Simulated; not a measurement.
# K4Ga2P4, a composed functional: a self-consistent calculation at fixed positions

Program: an electronic-structure code (development build), plane waves with its own PAW datasets. The cell is a known structure type with other elements put in, at an estimated volume. It was generated, and needn't be a real material.

## Input

Lengths are in Å, energies in eV and positions fractional. Keys for the starting density, mixing and convergence are left out.

```yaml
crystal:
  lattice:
    - [6.647111, 0.0, 0.0]
    - [3.323556, -7.054415, 0.0]
    - [0.0, 0.0, -5.834571]
  atoms:
    - { symbol: K, position: [0.78674, 0.42652, 0.75] }
    - { symbol: K, position: [0.21326, 0.57348, 0.25] }
    - { symbol: K, position: [0.41364, 0.17272, 0.75] }
    - { symbol: K, position: [0.58636, 0.82728, 0.25] }
    - { symbol: Ga, position: [0.0, 0.0, 0.0] }
    - { symbol: Ga, position: [0.0, 0.0, 0.5] }
    - { symbol: P, position: [0.27219, 0.79576, 0.75] }
    - { symbol: P, position: [0.72781, 0.20424, 0.25] }
    - { symbol: P, position: [0.06795, 0.20424, 0.25] }
    - { symbol: P, position: [0.93205, 0.79576, 0.75] }
kpoints:
  mp_grid: { grid: [2, 2, 2], shift: [0, 0, 0] }
magnetization:
  spin_polarized: false
scf:
  occupations: { method: gaussian, width: 0.014 }
hamiltonian:
  pseudopotentials: { kind: paw }
  xc: { exchange: pbe, correlation: pbe, exx: { coeff: 0.053 } }
basis:
  ecutwfc: 420
```

## Result

The hybrid ran on the mesh above. Its free energy and density were then corrected to a 3×3×3 mesh, by adding the change that a PBE run showed between the two meshes.

- Free energy: -16742.0912 eV per cell, -1674.2091 eV per atom (its zero depends on the PAW datasets)
- Valence electrons: 82
- k-points at the start of the run: 6
- Spin: not polarised

Electrons near each atom are the smooth valence density's integral over a sphere (radii in Å: K 1.40, Ga 1.40, P 1.39). The spheres may overlap, only waves up to 11 Å⁻¹ are summed, and the values aren't ionic charges.

| Atom | Electrons |
|---|---|
| K 1 | 7.84 |
| K 2 | 7.84 |
| K 3 | 7.83 |
| K 4 | 7.83 |
| Ga 5 | 12.42 |
| Ga 6 | 12.42 |
| P 7 | 4.65 |
| P 8 | 4.65 |
| P 9 | 4.65 |
| P 10 | 4.65 |

Long-wave Fourier components of the smooth valence density, as its integral over the cell times exp(-iG·r), in electrons:

| h k l | d, Å | Re | Im |
|---|---|---|---|
| 0 1 0 | 7.054 | 22.1 | 0.00 |
| 1 1 0 | 6.013 | 20.3 | 0.00 |
| 1 0 0 | 6.013 | 20.3 | 0.00 |
| 0 1 1 | 4.496 | 5.15 | 0.00 |
| 0 1 -1 | 4.496 | -5.15 | 0.00 |
| 1 1 1 | 4.187 | 2.48 | 0.00 |
| 1 1 -1 | 4.187 | -2.48 | 0.00 |
| 1 0 1 | 4.187 | -2.48 | 0.00 |
| 1 0 -1 | 4.187 | 2.48 | 0.00 |
| 1 2 0 | 3.839 | 11.5 | 0.00 |
| 1 -1 0 | 3.839 | 11.5 | 0.00 |
| 0 2 0 | 3.527 | 12.0 | 0.00 |
| 2 1 0 | 3.324 | 35.4 | 0.00 |
| 1 2 1 | 3.207 | -22.5 | 0.00 |

This state isn't known to be the ground state.
